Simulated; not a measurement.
# Ti6Ga4, r2SCAN: a self-consistent calculation at fixed positions

Program: an electronic-structure code (development build), plane waves with its own PAW datasets. The cell is a known structure type with other elements put in, at an estimated volume. It was generated, and needn't be a real material.

## Input

Lengths are in Å, energies in eV and positions fractional. Keys for the starting density, mixing and convergence are left out.

```yaml
crystal:
  lattice:
    - [3.652583, 3.573051, 0.0]
    - [3.652583, -3.573051, 0.0]
    - [2.322942, 0.0, -6.906463]
  atoms:
    - { symbol: Ti, position: [0.1745, 0.8255, 0.75] }
    - { symbol: Ti, position: [0.8255, 0.1745, 0.25] }
    - { symbol: Ti, position: [0.3346, 0.255, 0.9704] }
    - { symbol: Ti, position: [0.745, 0.6654, 0.5296] }
    - { symbol: Ti, position: [0.6654, 0.745, 0.0296] }
    - { symbol: Ti, position: [0.255, 0.3346, 0.4704] }
    - { symbol: Ga, position: [0.6953, 0.1181, 0.6597] }
    - { symbol: Ga, position: [0.8819, 0.3047, 0.8403] }
    - { symbol: Ga, position: [0.3047, 0.8819, 0.3403] }
    - { symbol: Ga, position: [0.1181, 0.6953, 0.1597] }
kpoints:
  mp_grid: { grid: [4, 4, 3], shift: [0.5, 0.5, 0.5] }
magnetization:
  spin_polarized: false
scf:
  occupations: { method: fermi_dirac, width: 0.0198 }
  lower_state_search: "off"
hamiltonian:
  pseudopotentials: { kind: paw }
  xc: r2scan
basis:
  ecutwfc: 500
```

## Result

- Free energy: -30189.2545 eV per cell, -3018.9254 eV per atom (its zero depends on the PAW datasets)
- Energy extrapolated to zero smearing: -30189.2445 eV per cell
- Valence electrons: 124
- k-points at the start of the run: 16
- Spin: not polarised

Electrons near each atom are the smooth valence density's integral over a sphere (radii in Å: Ti 1.40, Ga 1.40). The spheres may overlap, only waves up to 11 Å⁻¹ are summed, and the values aren't ionic charges.

| Atom | Electrons |
|---|---|
| Ti 1 | 10.61 |
| Ti 2 | 10.61 |
| Ti 3 | 10.65 |
| Ti 4 | 10.65 |
| Ti 5 | 10.65 |
| Ti 6 | 10.65 |
| Ga 7 | 12.47 |
| Ga 8 | 12.47 |
| Ga 9 | 12.47 |
| Ga 10 | 12.47 |

Long-wave Fourier components of the smooth valence density, as its integral over the cell times exp(-iG·r), in electrons:

| h k l | d, Å | Re | Im |
|---|---|---|---|
| 0 1 0 | 4.973 | 7.32 | 0.00 |
| 1 0 0 | 4.973 | 7.32 | 0.00 |
| 0 1 1 | 4.561 | 9.79 | 0.00 |
| 1 0 1 | 4.561 | -9.79 | 0.00 |
| 0 1 -1 | 3.658 | -16.8 | 0.00 |
| 1 0 -1 | 3.658 | 16.8 | 0.00 |
| 1 -1 0 | 3.573 | -15.9 | 0.00 |
| 1 1 0 | 3.462 | 4.09 | 0.00 |
| 0 0 2 | 3.453 | -2.73 | 0.00 |
| 0 1 2 | 3.200 | -2.98 | 0.00 |
| 1 0 2 | 3.200 | -2.98 | 0.00 |
| 1 -1 1 | 3.174 | 0.21 | 0.00 |
| 1 -1 -1 | 3.174 | -0.21 | 0.00 |
| 1 1 2 | 2.962 | -18.0 | 0.00 |

This state isn't known to be the ground state.
